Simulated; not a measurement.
# B3BiF6, a composed functional: a self-consistent calculation at fixed positions

Program: an electronic-structure code (development build), plane waves with its own PAW datasets. The cell is a known structure type with other elements put in, then strained and with its atoms displaced. It was generated, and needn't be a real material.

## Input

Lengths are in Å, energies in eV and positions fractional. Keys for the starting density, mixing and convergence are left out.

```yaml
crystal:
  lattice:
    - [3.798603, 2.686449, 0.014941]
    - [3.795609, -2.682182, -0.014369]
    - [1.869576, -0.035741, -6.69968]
  atoms:
    - { symbol: B, position: [0.717008, 0.282259, 0.507403] }
    - { symbol: B, position: [0.304606, 0.189413, 0.316039] }
    - { symbol: B, position: [0.806214, 0.690712, 0.687756] }
    - { symbol: Bi, position: [0.99826, 0.00579, 0.990017] }
    - { symbol: F, position: [0.393143, 0.318856, 0.449481] }
    - { symbol: F, position: [0.674738, 0.614836, 0.554749] }
    - { symbol: F, position: [0.501724, 0.080739, 0.121287] }
    - { symbol: F, position: [0.896074, 0.511087, 0.88184] }
    - { symbol: F, position: [0.797486, 0.024579, 0.690383] }
    - { symbol: F, position: [0.98742, 0.205572, 0.314479] }
kpoints:
  mp_grid: { grid: [4, 4, 3], shift: [0.0, 0.5, 0.5] }
magnetization:
  spin_polarized: false
scf:
  occupations: { method: cold, width: 0.0149 }
  lower_state_search: "off"
hamiltonian:
  pseudopotentials: { kind: paw }
  xc: { exchange: { rpbe: 0.65, rpw86: 0.35 }, correlation: pbesol }
basis:
  ecutwfc: 420
```

## Result

- Free energy: -17794.5160 eV per cell, -1779.4516 eV per atom (its zero depends on the PAW datasets)
- Energy extrapolated to zero smearing: -17794.5159 eV per cell
- Valence electrons: 66
- k-points at the start of the run: 24
- Spin: not polarised

Electrons near each atom are the smooth valence density's integral over a sphere (radii in Å: B 1.15, Bi 1.40, F 0.96). The spheres may overlap, only waves up to 11 Å⁻¹ are summed, and the values aren't ionic charges.

| Atom | Electrons |
|---|---|
| B 1 | 3.48 |
| B 2 | 4.25 |
| B 3 | 4.36 |
| Bi 4 | 12.82 |
| F 5 | 6.85 |
| F 6 | 6.87 |
| F 7 | 6.75 |
| F 8 | 6.79 |
| F 9 | 6.83 |
| F 10 | 6.82 |

Long-wave Fourier components of the smooth valence density, as its integral over the cell times exp(-iG·r), in electrons:

| h k l | d, Å | Re | Im |
|---|---|---|---|
| 0 0 1 | 6.699 | 0.86 | 1.08 |
| 1 0 0 | 4.336 | 9.41 | 13.3 |
| 0 1 0 | 4.320 | 10.1 | -12.6 |
| 0 1 1 | 3.944 | 0.99 | -1.56 |
| 1 0 1 | 3.919 | 0.30 | 3.35 |
| 1 1 0 | 3.657 | -0.32 | -0.85 |
| 1 1 1 | 3.649 | 0.87 | 0.95 |
| 1 0 -1 | 3.413 | 24.1 | -7.40 |
| 0 1 -1 | 3.382 | 23.4 | 7.60 |
| 0 0 2 | 3.350 | 9.65 | 0.96 |
| 1 1 -1 | 2.899 | 3.45 | -1.33 |
| 0 1 2 | 2.892 | 4.04 | -8.01 |
| 1 1 2 | 2.887 | 10.8 | 0.76 |
| 1 0 2 | 2.868 | 3.83 | 9.92 |

This state isn't known to be the ground state.
